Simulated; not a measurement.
# CeSn2Ni2, a composed functional: a self-consistent calculation at fixed positions

Program: an electronic-structure code (development build), plane waves with its own PAW datasets. The cell is strained, with displaced atoms. It was generated, and needn't be a real material.

## Input

Lengths are in Å, energies in eV and positions fractional. Keys for the starting density, mixing and convergence are left out.

```yaml
crystal:
  lattice:
    - [-0.036122, 4.40848, 0.055925]
    - [4.399043, -0.036122, 0.107004]
    - [2.059163, 2.122261, -4.968544]
  atoms:
    - { symbol: Ce, position: [0.979687, 0.014788, 0.977852] }
    - { symbol: Sn, position: [0.35803, 0.367528, 0.221309] }
    - { symbol: Sn, position: [0.597503, 0.617526, 0.747771] }
    - { symbol: Ni, position: [0.787072, 0.215316, 0.494108] }
    - { symbol: Ni, position: [0.28669, 0.705131, 0.511308] }
kpoints:
  mp_grid: { grid: [3, 3, 2], shift: [0, 0, 0] }
magnetization:
  spin_polarized: false
scf:
  occupations: { method: fermi_dirac, width: 0.0947 }
hamiltonian:
  pseudopotentials: { kind: paw }
  xc:
    exchange: hjs_pbesol
    correlation: pbesol
    exx: { coeff: 0.168, omega: 0.164 }
basis:
  ecutwfc: 420
```

## Result

The hybrid ran on the mesh above. Its free energy and density were then corrected to a 5×5×4 mesh, by adding the change that a PBEsol run showed between the two meshes.

- Free energy: -30056.4087 eV per cell, -6011.2817 eV per atom (its zero depends on the PAW datasets)
- Valence electrons: 76
- k-points at the start of the run: 10
- Spin: not polarised

Electrons near each atom are the smooth valence density's integral over a sphere (radii in Å: Ce 1.40, Sn 1.40, Ni 1.38). The spheres may overlap, only waves up to 11 Å⁻¹ are summed, and the values aren't ionic charges.

| Atom | Electrons |
|---|---|
| Ce 1 | 9.21 |
| Sn 2 | 12.65 |
| Sn 3 | 12.81 |
| Ni 4 | 17.75 |
| Ni 5 | 17.84 |

Long-wave Fourier components of the smooth valence density, as the integral over the cell of the density times exp(-iG·r), in electrons:

| h k l | d, Å | Re | Im |
|---|---|---|---|
| 0 0 1 | 5.044 | -22.4 | 1.89 |
| 0 1 0 | 4.103 | -8.58 | -1.58 |
| 1 0 0 | 4.077 | -7.94 | -1.21 |
| 1 0 1 | 4.000 | -6.51 | -2.13 |
| 0 1 1 | 3.959 | -9.21 | -2.06 |
| 1 -1 0 | 3.139 | -3.24 | 15.7 |
| 1 1 1 | 3.085 | -7.20 | 5.48 |
| 0 1 -1 | 2.736 | 15.5 | -0.77 |
| 1 0 -1 | 2.708 | 11.4 | 0.67 |
| 1 1 0 | 2.696 | 29.9 | 0.66 |
| 1 -1 1 | 2.685 | 26.6 | -11.0 |
| 1 -1 -1 | 2.646 | 28.0 | -11.3 |
| 1 0 2 | 2.641 | 8.75 | 4.97 |
| 0 1 2 | 2.610 | 13.2 | 3.00 |

This state isn't known to be the ground state. Spin polarisation was switched off, and a magnetic state may lie much lower.
